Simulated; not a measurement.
# Ti2, PBE +U: a self-consistent calculation at fixed positions

Program: an electronic-structure code (development build), plane waves with its own PAW datasets. The cell is strained, with displaced atoms. It was generated, and needn't be a real material.

## Input

Lengths are in Å, energies in eV and positions fractional. Keys for the starting density, mixing and convergence are left out.

```yaml
crystal:
  lattice:
    - [-3.246394, -0.020647, 3.140003]
    - [1.660872, -1.59662, 1.618]
    - [1.691262, 1.636754, 1.627744]
  atoms:
    - { symbol: Ti, position: [0.022769, 0.047506, 0.986511], spin: 1, spin_axis: [-0.31211, 0.89772, -0.31095] }
    - { symbol: Ti, position: [0.495366, 0.512297, 0.529787], spin: 1, spin_axis: [-0.36681, -0.37933, -0.84945] }
kpoints:
  mp_grid: { grid: [4, 7, 7], shift: [0.0, 0.5, 0.0] }
magnetization:
  noncollinear: true
  spin_orbit: false
scf:
  occupations: { method: methfessel_paxton, width: 0.0117 }
hamiltonian:
  pseudopotentials: { kind: paw }
  xc: pbe
  hubbard:
    sites: [{ species: Ti, l: d, u_eff: 1.86 }]
    projectors: all-electron-ortho-atomic
basis:
  ecutwfc: 420
```

## Result

- Free energy: -4995.4351 eV per cell, -2497.7175 eV per atom (its zero depends on the PAW datasets)
- Energy extrapolated to zero smearing: -4995.4351 eV per cell
- Valence electrons: 24
- k-points at the start of the run: 196
- Spin: spinor wavefunctions
- Total spin moment of the cell: about (-1.6, 1.2, -2.7) μB

Electrons near each atom are the smooth valence density's integral over a sphere (radii in Å: Ti 1.40). The spheres may overlap, only waves up to 11 Å⁻¹ are summed, and the values aren't ionic charges. The spin moments are the program's own, under a smooth weight round each atom that overlaps its neighbours', so an atom can show some of a neighbour's spin and they needn't add up to the total.

| Atom | Electrons | Spin moment (x, y, z), μB |
|---|---|---|
| Ti 1 | 11.00 | -0.55, 0.41, -0.94 |
| Ti 2 | 11.00 | -0.55, 0.41, -0.94 |

Eigenvalues of the Hubbard occupation matrices (spin and orbital together):

- Ti 1 3d: 0.07 0.08 0.10 0.24 0.25 0.32 0.33 0.48 0.54 0.57
- Ti 2 3d: 0.07 0.08 0.10 0.24 0.25 0.32 0.33 0.48 0.54 0.57

Long-wave Fourier components of the smooth valence density, as its integral over the cell times exp(-iG·r), in electrons:

| h k l | d, Å | Re | Im |
|---|---|---|---|
| 1 0 0 | 4.514 | -0.09 | -1.64 |
| 0 0 1 | 2.678 | 0.09 | 1.79 |
| 0 1 0 | 2.636 | -0.27 | -1.41 |
| 0 1 1 | 2.332 | 11.2 | -2.73 |
| 1 0 -1 | 2.330 | 11.2 | -0.06 |
| 1 -1 0 | 2.288 | 11.2 | 1.47 |
| 1 0 1 | 2.278 | 11.2 | -1.21 |
| 1 1 0 | 2.265 | 10.6 | -2.65 |
| 2 0 0 | 2.257 | 10.9 | -1.24 |
| 1 -1 -1 | 2.100 | 0.20 | -1.12 |
| 1 1 1 | 2.044 | -0.17 | -0.57 |
| 2 0 -1 | 1.748 | -0.15 | -2.40 |
| 2 -1 0 | 1.724 | 0.04 | -0.47 |
| 2 1 0 | 1.705 | -0.63 | -2.02 |

This state isn't known to be the ground state.
